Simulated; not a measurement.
# V2Ca6N6, PBE: a self-consistent calculation at fixed positions

Program: an electronic-structure code (development build), plane waves with its own PAW datasets. The cell matches entry 1005057 of the Crystallography Open Database, at 1.035 times its volume per atom.

## Input

Lengths are in Å, energies in eV and positions fractional. Keys for the starting density, mixing and convergence are left out.

```yaml
crystal:
  lattice:
    - [6.794304, 0.0, 0.0]
    - [0.0, 5.12228, 0.0]
    - [1.310966, 0.0, 6.669716]
  atoms:
    - { symbol: V, position: [0.8028, 0.25, 0.3028] }
    - { symbol: V, position: [0.1972, 0.75, 0.6972] }
    - { symbol: Ca, position: [0.3915, 0.25, 0.8915] }
    - { symbol: Ca, position: [0.6085, 0.75, 0.1085] }
    - { symbol: Ca, position: [0.9021, 0.25, 0.8297] }
    - { symbol: Ca, position: [0.0979, 0.75, 0.1703] }
    - { symbol: Ca, position: [0.3298, 0.25, 0.4022] }
    - { symbol: Ca, position: [0.6702, 0.75, 0.5978] }
    - { symbol: "N", position: [0.6268, 0.25, 0.1271] }
    - { symbol: "N", position: [0.3732, 0.75, 0.8729] }
    - { symbol: "N", position: [0.318, 0.75, 0.4315] }
    - { symbol: "N", position: [0.682, 0.25, 0.5685] }
    - { symbol: "N", position: [0.9317, 0.75, 0.8159] }
    - { symbol: "N", position: [0.0683, 0.25, 0.1841] }
kpoints:
  mp_grid: { grid: [3, 4, 3], shift: [0.0, 0.0, 0.0] }
magnetization:
  spin_polarized: false
scf:
  occupations: { method: fermi_dirac }
  lower_state_search: "off"
hamiltonian:
  pseudopotentials: { kind: paw }
  xc: pbe
basis:
  ecutwfc: 420
```

## Result

- Free energy: -19044.7789 eV per cell, -1360.3413 eV per atom (its zero depends on the PAW datasets)
- Energy extrapolated to zero smearing: -19044.7715 eV per cell
- Valence electrons: 116
- k-points at the start of the run: 15
- Spin: not polarised

Electrons near each atom are the smooth valence density's integral over a sphere (radii in Å: V 1.40, Ca 1.40, N 1.02). The spheres may overlap, only waves up to 11 Å⁻¹ are summed, and the values aren't ionic charges.

| Atom | Electrons |
|---|---|
| V 1 | 13.28 |
| V 2 | 13.28 |
| Ca 3 | 8.54 |
| Ca 4 | 8.54 |
| Ca 5 | 8.53 |
| Ca 6 | 8.53 |
| Ca 7 | 8.53 |
| Ca 8 | 8.53 |
| N 9 | 4.86 |
| N 10 | 4.86 |
| N 11 | 4.80 |
| N 12 | 4.80 |
| N 13 | 4.81 |
| N 14 | 4.81 |

Long-wave Fourier components of the smooth valence density, as the integral over the cell of the density times exp(-iG·r), in electrons:

| h k l | d, Å | Re | Im |
|---|---|---|---|
| 0 0 1 | 6.670 | 1.71 | 0.00 |
| 1 0 0 | 6.667 | -1.85 | 0.00 |
| 1 0 1 | 5.248 | 10.6 | 0.00 |
| 1 0 -1 | 4.317 | -4.53 | 0.00 |
| 0 1 1 | 4.062 | -16.0 | 0.00 |
| 0 1 -1 | 4.062 | 16.0 | 0.00 |
| 1 1 0 | 4.062 | 16.0 | 0.00 |
| 1 -1 0 | 4.062 | -16.0 | 0.00 |
| 1 1 1 | 3.666 | -6.35 | 0.00 |
| 1 -1 1 | 3.666 | 6.35 | 0.00 |
| 0 0 2 | 3.335 | -14.5 | 0.00 |
| 2 0 0 | 3.333 | -14.3 | 0.00 |
| 1 1 -1 | 3.301 | 0.07 | 0.00 |
| 1 -1 -1 | 3.301 | -0.07 | 0.00 |

This state isn't known to be the ground state.
